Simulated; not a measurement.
# Si4Ru2Pr2, PBE: a self-consistent calculation at fixed positions

Program: an electronic-structure code (development build), plane waves with its own PAW datasets. The cell is a slab in vacuum. It was generated, and needn't be a real material.

## Input

Lengths are in Å, energies in eV and positions fractional. Keys for the starting density, mixing and convergence are left out.

```yaml
crystal:
  lattice:
    - [4.426395, 0.0, 0.0]
    - [-0.006022, 4.245578, 0.0]
    - [0.0, 0.0, 17.76481]
  atoms:
    - { symbol: Si, position: [0.001863, 0.243241, 0.036818] }
    - { symbol: Si, position: [0.619593, 0.683988, 0.415063] }
    - { symbol: Ru, position: [0.003903, 0.226948, 0.176227] }
    - { symbol: Ru, position: [0.63143, 0.693158, 0.275189] }
    - { symbol: Pr, position: [0.115309, 0.179035, 0.364953] }
    - { symbol: Pr, position: [0.509066, 0.728234, 0.084927] }
    - { symbol: Si, position: [0.47018, 0.201837, 0.227729] }
    - { symbol: Si, position: [0.152858, 0.697935, 0.225123] }
kpoints:
  mp_grid: { grid: [4, 4, 1], shift: [0.0, 0.0, 0.0] }
magnetization:
  spin_polarized: false
scf:
  occupations: { method: fermi_dirac, width: 0.1139 }
  lower_state_search: "off"
hamiltonian:
  pseudopotentials: { kind: paw }
  xc: pbe
basis:
  ecutwfc: 420
```

## Result

- Free energy: -28171.3821 eV per cell, -3521.4228 eV per atom (its zero depends on the PAW datasets)
- Energy extrapolated to zero smearing: -28170.8178 eV per cell
- Valence electrons: 74
- k-points at the start of the run: 10
- Spin: not polarised

Electrons near each atom are the smooth valence density's integral over a sphere (radii in Å: Si 1.40, Ru 1.40, Pr 1.40). The spheres may overlap, only waves up to 11 Å⁻¹ are summed, and the values aren't ionic charges.

| Atom | Electrons |
|---|---|
| Si 1 | 3.08 |
| Si 2 | 3.06 |
| Ru 3 | 15.46 |
| Ru 4 | 15.44 |
| Pr 5 | 10.36 |
| Pr 6 | 10.35 |
| Si 7 | 4.02 |
| Si 8 | 4.05 |

Long-wave Fourier components of the smooth valence density, as the integral over the cell of the density times exp(-iG·r), in electrons:

| h k l | d, Å | Re | Im |
|---|---|---|---|
| 0 0 1 | 17.765 | 8.65 | -56.0 |
| 0 0 2 | 8.882 | -21.1 | -6.55 |
| 0 0 3 | 5.922 | 0.54 | -0.38 |
| 0 0 4 | 4.441 | -2.45 | -2.20 |
| 1 0 0 | 4.426 | 1.62 | 3.01 |
| 1 0 1 | 4.295 | 2.62 | -1.25 |
| 1 0 -1 | 4.295 | -4.15 | 2.72 |
| 0 1 0 | 4.246 | -1.00 | -0.14 |
| 0 1 1 | 4.129 | -1.36 | 1.69 |
| 0 1 -1 | 4.129 | -0.54 | -0.45 |
| 1 0 2 | 3.962 | -1.34 | -6.23 |
| 1 0 -2 | 3.962 | -2.69 | -3.17 |
| 0 1 2 | 3.830 | -0.08 | 0.94 |
| 0 1 -2 | 3.830 | 3.46 | -0.68 |

This state isn't known to be the ground state. Spin polarisation was switched off, and a magnetic state may lie much lower.
